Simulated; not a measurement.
# Cs2MoBr6, a composed functional: a self-consistent calculation at fixed positions

Program: an electronic-structure code (development build), plane waves with its own PAW datasets. The cell is a known structure type with other elements put in, at an estimated volume. It was generated, and needn't be a real material.

## Input

Lengths are in Å, energies in eV and positions fractional. Keys for the starting density, mixing and convergence are left out.

```yaml
crystal:
  lattice:
    - [0.0, 5.327764, 5.327764]
    - [5.327764, 0.0, 5.327764]
    - [5.327764, 5.327764, 0.0]
  atoms:
    - { symbol: Cs, position: [0.25, 0.25, 0.25] }
    - { symbol: Cs, position: [0.75, 0.75, 0.75] }
    - { symbol: Mo, position: [0.0, 0.0, 0.0] }
    - { symbol: Br, position: [0.2306, 0.7694, 0.2306] }
    - { symbol: Br, position: [0.2306, 0.7694, 0.7694] }
    - { symbol: Br, position: [0.7694, 0.2306, 0.7694] }
    - { symbol: Br, position: [0.7694, 0.2306, 0.2306] }
    - { symbol: Br, position: [0.2306, 0.2306, 0.7694] }
    - { symbol: Br, position: [0.7694, 0.7694, 0.2306] }
kpoints:
  mp_grid: { grid: [3, 3, 3], shift: [0.0, 0.0, 0.0] }
magnetization:
  spin_polarized: false
scf:
  occupations: { method: fermi_dirac, width: 0.04 }
  lower_state_search: "off"
hamiltonian:
  pseudopotentials: { kind: paw }
  xc: { exchange: { b88: 0.65, rpbe: 0.35 }, correlation: lyp }
basis:
  ecutwfc: 420
```

## Result

- Free energy: -33102.3873 eV per cell, -3678.0430 eV per atom (its zero depends on the PAW datasets)
- Energy extrapolated to zero smearing: -33102.3510 eV per cell
- Valence electrons: 74
- k-points at the start of the run: 4
- Spin: not polarised

Electrons near each atom are the smooth valence density's integral over a sphere (radii in Å: Cs 1.40, Mo 1.40, Br 1.40). The spheres may overlap, only waves up to 11 Å⁻¹ are summed, and the values aren't ionic charges.

| Atom | Electrons |
|---|---|
| Cs 1 | 6.69 |
| Cs 2 | 6.69 |
| Mo 3 | 12.74 |
| Br 4 | 6.17 |
| Br 5 | 6.17 |
| Br 6 | 6.17 |
| Br 7 | 6.17 |
| Br 8 | 6.17 |
| Br 9 | 6.17 |

Long-wave Fourier components of the smooth valence density, as its integral over the cell times exp(-iG·r), in electrons:

| h k l | d, Å | Re | Im |
|---|---|---|---|
| 0 0 1 | 6.152 | 15.9 | 0.00 |
| 0 1 0 | 6.152 | 15.9 | 0.00 |
| 1 0 0 | 6.152 | 15.9 | 0.00 |
| 1 1 1 | 6.152 | 15.9 | 0.00 |
| 0 1 1 | 5.328 | 10.0 | 0.00 |
| 1 0 1 | 5.328 | 10.0 | 0.00 |
| 1 1 0 | 5.328 | 10.0 | 0.00 |
| 0 1 -1 | 3.767 | 10.3 | 0.00 |
| 1 0 -1 | 3.767 | 10.3 | 0.00 |
| 1 1 2 | 3.767 | 10.3 | 0.00 |
| 1 2 1 | 3.767 | 10.3 | 0.00 |
| 1 -1 0 | 3.767 | 10.3 | 0.00 |
| 2 1 1 | 3.767 | 10.3 | 0.00 |
| 0 1 2 | 3.213 | 7.40 | 0.00 |

This state isn't known to be the ground state.
